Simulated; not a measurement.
# Ge2Tl8C6, a composed functional: a self-consistent calculation at fixed positions

Program: an electronic-structure code (development build), plane waves with its own PAW datasets. The cell is a slab in vacuum. It was generated, and needn't be a real material.

## Input

Lengths are in Å, energies in eV and positions fractional. Keys for the starting density, mixing and convergence are left out.

```yaml
crystal:
  lattice:
    - [7.556417, 0.0, 0.0]
    - [-3.873813, -6.695093, 0.0]
    - [0.0, 0.0, 22.55484356]
  atoms:
    - { symbol: Ge, position: [0.279849, 0.664697, 0.62314081] }
    - { symbol: Ge, position: [0.594805, 0.323439, 0.47801234] }
    - { symbol: Tl, position: [0.56282, 0.92376, 0.41110897] }
    - { symbol: Tl, position: [0.173957, 0.087477, 0.45894926] }
    - { symbol: Tl, position: [0.501715, 0.364202, 0.61737938] }
    - { symbol: Tl, position: [0.938583, 0.262574, 0.54716879] }
    - { symbol: Tl, position: [0.113553, 0.644997, 0.47366452] }
    - { symbol: Tl, position: [0.70804, 0.751867, 0.54237306] }
    - { symbol: Tl, position: [0.323338, 0.447724, 0.39487169] }
    - { symbol: Tl, position: [0.062164, 0.925597, 0.60936844] }
    - { symbol: C, position: [0.908681, 0.250022, 0.43278816] }
    - { symbol: C, position: [0.363234, 0.153011, 0.37685919] }
    - { symbol: C, position: [0.35279, 0.453988, 0.52493685] }
    - { symbol: C, position: [0.904631, 0.556265, 0.56544375] }
    - { symbol: C, position: [0.799673, 0.705929, 0.4022928] }
    - { symbol: C, position: [0.475368, 0.016822, 0.53299558] }
kpoints:
  mp_grid: { grid: [3, 3, 1], shift: [0.0, 0.5, 0.0] }
magnetization:
  spin_polarized: false
scf:
  occupations: { method: fermi_dirac }
  lower_state_search: "off"
hamiltonian:
  pseudopotentials: { kind: paw }
  xc: { exchange: slater, correlation: lda }
efield:
  axis: 3
  dipole_correction: true
  amplitude: -0.228
basis:
  ecutwfc: 420
```

## Result

- Free energy: -99025.3355 eV per cell, -6189.0835 eV per atom (its zero depends on the PAW datasets)
- Energy extrapolated to zero smearing: -99025.1306 eV per cell
- Valence electrons: 156
- k-points at the start of the run: 5
- Spin: not polarised

Electrons near each atom are the smooth valence density's integral over a sphere (radii in Å: Ge 1.40, Tl 1.40, C 1.06). The spheres may overlap, only waves up to 11 Å⁻¹ are summed, and the values aren't ionic charges.

| Atom | Electrons |
|---|---|
| Ge 1 | 12.34 |
| Ge 2 | 12.56 |
| Tl 3 | 11.16 |
| Tl 4 | 11.36 |
| Tl 5 | 11.21 |
| Tl 6 | 11.26 |
| Tl 7 | 11.23 |
| Tl 8 | 11.28 |
| Tl 9 | 11.25 |
| Tl 10 | 11.26 |
| C 11 | 3.12 |
| C 12 | 3.17 |
| C 13 | 3.18 |
| C 14 | 3.25 |
| C 15 | 2.93 |
| C 16 | 3.06 |

Long-wave Fourier components of the smooth valence density, as its integral over the cell times exp(-iG·r), in electrons:

| h k l | d, Å | Re | Im |
|---|---|---|---|
| 0 0 1 | 22.555 | -135 | 8.01 |
| 0 0 2 | 11.277 | 82.3 | -9.53 |
| 0 0 3 | 7.518 | -23.7 | 3.01 |
| 0 1 0 | 6.695 | -10.4 | -2.61 |
| 1 -1 0 | 6.621 | 7.63 | -3.94 |
| 1 0 0 | 6.540 | -8.86 | -16.1 |
| 0 1 1 | 6.418 | 0.80 | -0.75 |
| 0 1 -1 | 6.418 | 16.1 | 8.56 |
| 1 -1 1 | 6.353 | 0.40 | 4.03 |
| 1 -1 -1 | 6.353 | -11.2 | 3.82 |
| 1 0 1 | 6.282 | 6.85 | 17.0 |
| 1 0 -1 | 6.282 | 4.18 | 3.79 |
| 0 1 2 | 5.757 | 7.43 | -0.02 |
| 0 1 -2 | 5.757 | -15.4 | -14.1 |

This state isn't known to be the ground state.
